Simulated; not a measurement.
# Ba2YCu3O7, PBEsol: a self-consistent calculation at fixed positions

Program: an electronic-structure code (development build), plane waves with its own PAW datasets. The cell matches entry 1001455 of the Crystallography Open Database, at 0.983 times its volume per atom.

## Input

Lengths are in Å, energies in eV and positions fractional. Keys for the starting density, mixing and convergence are left out.

```yaml
crystal:
  lattice:
    - [3.79178509, 0.0, 0.0]
    - [0.0, 3.85849251, 0.0]
    - [0.0, 0.0, 11.57140153]
  atoms:
    - { symbol: Ba, position: [0.5, 0.5, 0.1827] }
    - { symbol: Ba, position: [0.5, 0.5, 0.8173] }
    - { symbol: "Y", position: [0.5, 0.5, 0.5] }
    - { symbol: Cu, position: [0.0, 0.0, 0.0], spin: 1.0 }
    - { symbol: Cu, position: [0.0, 0.0, 0.3545], spin: 1.0 }
    - { symbol: Cu, position: [0.0, 0.0, 0.6455], spin: 1.0 }
    - { symbol: O, position: [0.0, 0.0, 0.1588] }
    - { symbol: O, position: [0.0, 0.0, 0.8412] }
    - { symbol: O, position: [0.5, 0.0, 0.3775] }
    - { symbol: O, position: [0.5, 0.0, 0.6225] }
    - { symbol: O, position: [0.0, 0.5, 0.377] }
    - { symbol: O, position: [0.0, 0.5, 0.623] }
    - { symbol: O, position: [0.0, 0.5, 0.0] }
kpoints:
  mp_grid: { grid: [5, 5, 2], shift: [0.0, 0.5, 0.5] }
magnetization:
  spin_polarized: true
scf:
  occupations: { method: fermi_dirac }
hamiltonian:
  pseudopotentials: { kind: paw }
  xc: pbesol
basis:
  ecutwfc: 420
```

## Result

- Free energy: -39219.4068 eV per cell, -3016.8774 eV per atom (its zero depends on the PAW datasets)
- Energy extrapolated to zero smearing: -39219.3331 eV per cell
- Valence electrons: 130
- k-points at the start of the run: 9
- Spin: collinear, with every site's spin moment under 0.01 μB

Electrons near each atom are the smooth valence density's integral over a sphere (radii in Å: Ba 1.40, Y 1.40, Cu 1.40, O 0.95). The spheres may overlap, only waves up to 11 Å⁻¹ are summed, and the values aren't ionic charges.

| Atom | Electrons |
|---|---|
| Ba 1 | 7.39 |
| Ba 2 | 7.39 |
| Y 3 | 9.02 |
| Cu 4 | 19.52 |
| Cu 5 | 19.28 |
| Cu 6 | 19.28 |
| O 7 | 5.63 |
| O 8 | 5.63 |
| O 9 | 5.67 |
| O 10 | 5.67 |
| O 11 | 5.68 |
| O 12 | 5.68 |
| O 13 | 5.59 |

Long-wave Fourier components of the smooth valence density, as its integral over the cell times exp(-iG·r), in electrons:

| h k l | d, Å | Re | Im |
|---|---|---|---|
| 0 0 1 | 11.571 | -11.5 | 0.00 |
| 0 0 2 | 5.786 | 9.10 | 0.00 |
| 0 1 0 | 3.858 | 35.7 | 0.00 |
| 0 0 3 | 3.857 | 37.3 | 0.00 |
| 1 0 0 | 3.792 | 46.1 | 0.00 |
| 0 1 1 | 3.660 | -0.53 | 0.00 |
| 0 1 -1 | 3.660 | -0.53 | 0.00 |
| 1 0 1 | 3.603 | 9.54 | 0.00 |
| 1 0 -1 | 3.603 | 9.54 | 0.00 |
| 0 1 2 | 3.210 | -1.77 | 0.00 |
| 0 1 -2 | 3.210 | -1.77 | 0.00 |
| 1 0 2 | 3.171 | 7.43 | 0.00 |
| 1 0 -2 | 3.171 | 7.43 | 0.00 |
| 0 0 4 | 2.893 | -25.2 | 0.00 |

This state isn't known to be the ground state.
